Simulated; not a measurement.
# Mg10C4, r2SCAN: a self-consistent calculation at fixed positions

Program: an electronic-structure code (development build), plane waves with its own PAW datasets. The cell is a known structure type with other elements put in, at an estimated volume. It was generated, and needn't be a real material.

## Input

Lengths are in Å, energies in eV and positions fractional. Keys for the starting density, mixing and convergence are left out.

```yaml
crystal:
  lattice:
    - [0.0, 4.776649, 0.0]
    - [6.078292, -2.388324, 0.0]
    - [0.712988, 0.0, -5.260229]
  atoms:
    - { symbol: Mg, position: [0.192, 0.198, 0.564] }
    - { symbol: Mg, position: [0.994, 0.802, 0.936] }
    - { symbol: Mg, position: [0.808, 0.802, 0.436] }
    - { symbol: Mg, position: [0.006, 0.198, 0.064] }
    - { symbol: Mg, position: [0.818, 0.444, 0.7] }
    - { symbol: Mg, position: [0.374, 0.556, 0.8] }
    - { symbol: Mg, position: [0.182, 0.556, 0.3] }
    - { symbol: Mg, position: [0.626, 0.444, 0.2] }
    - { symbol: Mg, position: [0.591, 0.0, 0.75] }
    - { symbol: Mg, position: [0.409, 0.0, 0.25] }
    - { symbol: C, position: [0.4163, 0.2246, 0.9257] }
    - { symbol: C, position: [0.1917, 0.7754, 0.5743] }
    - { symbol: C, position: [0.5837, 0.7754, 0.0743] }
    - { symbol: C, position: [0.8083, 0.2246, 0.4257] }
kpoints:
  mp_grid: { grid: [4, 3, 4], shift: [0.5, 0.0, 0.0] }
magnetization:
  spin_polarized: false
scf:
  occupations: { method: fermi_dirac }
  lower_state_search: "off"
hamiltonian:
  pseudopotentials: { kind: paw }
  xc: r2scan
basis:
  ecutwfc: 500
```

## Result

- Free energy: -20260.2482 eV per cell, -1447.1606 eV per atom (its zero depends on the PAW datasets)
- Energy extrapolated to zero smearing: -20260.1925 eV per cell
- Valence electrons: 116
- k-points at the start of the run: 24
- Spin: not polarised

Electrons near each atom are the smooth valence density's integral over a sphere (radii in Å: Mg 1.40, C 1.06). The spheres may overlap, only waves up to 11 Å⁻¹ are summed, and the values aren't ionic charges.

| Atom | Electrons |
|---|---|
| Mg 1 | 9.68 |
| Mg 2 | 9.68 |
| Mg 3 | 9.68 |
| Mg 4 | 9.68 |
| Mg 5 | 9.78 |
| Mg 6 | 9.78 |
| Mg 7 | 9.78 |
| Mg 8 | 9.78 |
| Mg 9 | 9.86 |
| Mg 10 | 9.86 |
| C 11 | 3.90 |
| C 12 | 3.90 |
| C 13 | 3.90 |
| C 14 | 3.90 |

Long-wave Fourier components of the smooth valence density, as its integral over the cell times exp(-iG·r), in electrons:

| h k l | d, Å | Re | Im |
|---|---|---|---|
| 0 1 0 | 6.023 | -2.04 | 0.00 |
| 1 0 0 | 4.440 | 0.34 | 0.00 |
| 1 -1 0 | 4.440 | 0.34 | 0.00 |
| 1 -1 -1 | 3.479 | 4.52 | 0.00 |
| 1 0 1 | 3.479 | -4.52 | 0.00 |
| 1 0 -1 | 3.313 | -0.26 | 0.00 |
| 1 -1 1 | 3.313 | 0.26 | 0.00 |
| 1 1 0 | 3.074 | -5.47 | 0.00 |
| 1 -2 0 | 3.074 | -5.46 | 0.00 |
| 0 2 0 | 3.012 | 3.80 | 0.00 |
| 1 1 1 | 2.781 | 6.89 | 0.00 |
| 1 -2 -1 | 2.781 | -6.89 | 0.00 |
| 0 0 2 | 2.630 | -11.3 | 0.00 |
| 1 1 -1 | 2.542 | 14.1 | 0.00 |

This state isn't known to be the ground state.
